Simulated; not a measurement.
# Ba2S6Ta2, PBE: a self-consistent calculation at fixed positions

Program: an electronic-structure code (development build), plane waves with its own PAW datasets. The cell matches entry 4343774 of the Crystallography Open Database, at 1.007 times its volume per atom.

## Input

Lengths are in Å, energies in eV and positions fractional. Keys for the starting density, mixing and convergence are left out.

```yaml
crystal:
  lattice:
    - [6.862493, 0.0, 0.0]
    - [-3.431247, 5.943094, 0.0]
    - [0.0, 0.0, 5.757838]
  atoms:
    - { symbol: Ba, position: [0.3333, 0.6667, 0.75] }
    - { symbol: Ba, position: [0.6666, 0.3333, 0.25] }
    - { symbol: S, position: [0.1686, 0.3372, 0.25] }
    - { symbol: S, position: [0.8314, 0.1686, 0.75] }
    - { symbol: S, position: [0.6628, 0.8314, 0.25] }
    - { symbol: S, position: [0.8314, 0.6628, 0.75] }
    - { symbol: S, position: [0.1686, 0.8314, 0.25] }
    - { symbol: S, position: [0.3372, 0.1686, 0.75] }
    - { symbol: Ta, position: [0.0, 0.0, 0.0] }
    - { symbol: Ta, position: [0.0, 0.0, 0.5] }
kpoints:
  mp_grid: { grid: [3, 3, 3], shift: [0.0, 0.0, 0.5] }
magnetization:
  spin_polarized: false
scf:
  occupations: { method: fermi_dirac }
  lower_state_search: "off"
hamiltonian:
  pseudopotentials: { kind: paw }
  xc: pbe
basis:
  ecutwfc: 420
```

## Result

- Free energy: -37191.0797 eV per cell, -3719.1080 eV per atom (its zero depends on the PAW datasets)
- Energy extrapolated to zero smearing: -37191.0156 eV per cell
- Valence electrons: 82
- k-points at the start of the run: 8
- Spin: not polarised

Electrons near each atom are the smooth valence density's integral over a sphere (radii in Å: Ba 1.40, S 1.32, Ta 1.40). The spheres may overlap, only waves up to 11 Å⁻¹ are summed, and the values aren't ionic charges.

| Atom | Electrons |
|---|---|
| Ba 1 | 7.30 |
| Ba 2 | 7.30 |
| S 3 | 5.46 |
| S 4 | 5.46 |
| S 5 | 5.46 |
| S 6 | 5.46 |
| S 7 | 5.46 |
| S 8 | 5.46 |
| Ta 9 | 11.36 |
| Ta 10 | 11.36 |

Long-wave Fourier components of the smooth valence density, as its integral over the cell times exp(-iG·r), in electrons:

| h k l | d, Å | Re | Im |
|---|---|---|---|
| 0 1 0 | 5.943 | 18.6 | 0.00 |
| 1 0 0 | 5.943 | 18.6 | 0.00 |
| 1 -1 0 | 5.943 | 18.6 | 0.00 |
| 0 1 1 | 4.135 | -2.16 | 0.00 |
| 0 1 -1 | 4.135 | 2.16 | 0.00 |
| 1 0 1 | 4.135 | 2.16 | 0.00 |
| 1 0 -1 | 4.135 | -2.16 | 0.00 |
| 1 -1 1 | 4.135 | -2.16 | 0.00 |
| 1 -1 -1 | 4.135 | 2.16 | 0.00 |
| 1 1 0 | 3.431 | 16.9 | 0.00 |
| 1 -2 0 | 3.431 | 16.9 | 0.00 |
| 2 -1 0 | 3.431 | 16.9 | 0.01 |
| 0 2 0 | 2.971 | 1.74 | 0.00 |
| 2 0 0 | 2.971 | 1.75 | 0.00 |

This state isn't known to be the ground state.
